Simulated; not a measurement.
# B6Cr3Yb2, a composed functional: a self-consistent calculation at fixed positions

Program: an electronic-structure code (development build), plane waves with its own PAW datasets. The cell is a known structure type with other elements put in, at an estimated volume. It was generated, and needn't be a real material.

## Input

Lengths are in Å, energies in eV and positions fractional. Keys for the starting density, mixing and convergence are left out.

```yaml
crystal:
  lattice:
    - [3.80525913, 4.30148866, 0.0]
    - [3.80525913, -4.30148866, 0.0]
    - [0.0, 0.0, -3.43021919]
  atoms:
    - { symbol: B, position: [0.391, 0.077, 0.5] }
    - { symbol: B, position: [0.609, 0.923, 0.5] }
    - { symbol: B, position: [0.077, 0.391, 0.5] }
    - { symbol: B, position: [0.923, 0.609, 0.5] }
    - { symbol: Cr, position: [0.0, 0.0, 0.5] }
    - { symbol: B, position: [0.376, 0.376, 0.5] }
    - { symbol: B, position: [0.624, 0.624, 0.5] }
    - { symbol: Cr, position: [0.223, 0.223, 0.0] }
    - { symbol: Cr, position: [0.777, 0.777, 0.0] }
    - { symbol: Yb, position: [0.2768, 0.7232, 0.0] }
    - { symbol: Yb, position: [0.7232, 0.2768, 0.0] }
kpoints:
  mp_grid: { grid: [3, 3, 5], shift: [0.5, 0.5, 0.5] }
magnetization:
  spin_polarized: false
scf:
  occupations: { method: fermi_dirac, width: 0.0141 }
  lower_state_search: "off"
hamiltonian:
  pseudopotentials: { kind: paw }
  xc: { exchange: { b88: 0.41, rpbe: 0.59 }, correlation: lda }
basis:
  ecutwfc: 420
```

## Result

- Free energy: -38984.5931 eV per cell, -3544.0539 eV per atom (its zero depends on the PAW datasets)
- Energy extrapolated to zero smearing: -38984.5878 eV per cell
- Valence electrons: 108
- k-points at the start of the run: 12
- Spin: not polarised

Electrons near each atom are the smooth valence density's integral over a sphere (radii in Å: B 1.15, Cr 1.40, Yb 1.40). The spheres may overlap, only waves up to 11 Å⁻¹ are summed, and the values aren't ionic charges.

| Atom | Electrons |
|---|---|
| B 1 | 3.43 |
| B 2 | 3.43 |
| B 3 | 3.43 |
| B 4 | 3.43 |
| Cr 5 | 14.07 |
| B 6 | 3.45 |
| B 7 | 3.45 |
| Cr 8 | 14.31 |
| Cr 9 | 14.31 |
| Yb 10 | 22.34 |
| Yb 11 | 22.34 |

Long-wave Fourier components of the smooth valence density, as its integral over the cell times exp(-iG·r), in electrons:

| h k l | d, Å | Re | Im |
|---|---|---|---|
| 0 1 0 | 5.700 | 6.53 | 0.00 |
| 1 0 0 | 5.700 | 6.53 | 0.00 |
| 1 -1 0 | 4.301 | -1.90 | 0.00 |
| 1 1 0 | 3.805 | 20.1 | 0.00 |
| 0 0 1 | 3.430 | 35.4 | 0.00 |
| 0 1 1 | 2.939 | -9.91 | 0.00 |
| 0 1 -1 | 2.939 | -9.91 | 0.00 |
| 1 0 1 | 2.939 | -9.91 | 0.00 |
| 1 0 -1 | 2.939 | -9.91 | 0.00 |
| 0 2 0 | 2.850 | -35.9 | 0.00 |
| 2 0 0 | 2.850 | -35.9 | 0.00 |
| 1 -2 0 | 2.683 | 24.1 | 0.00 |
| 2 -1 0 | 2.683 | 24.1 | 0.00 |
| 1 -1 1 | 2.682 | -20.6 | 0.00 |

This state isn't known to be the ground state.
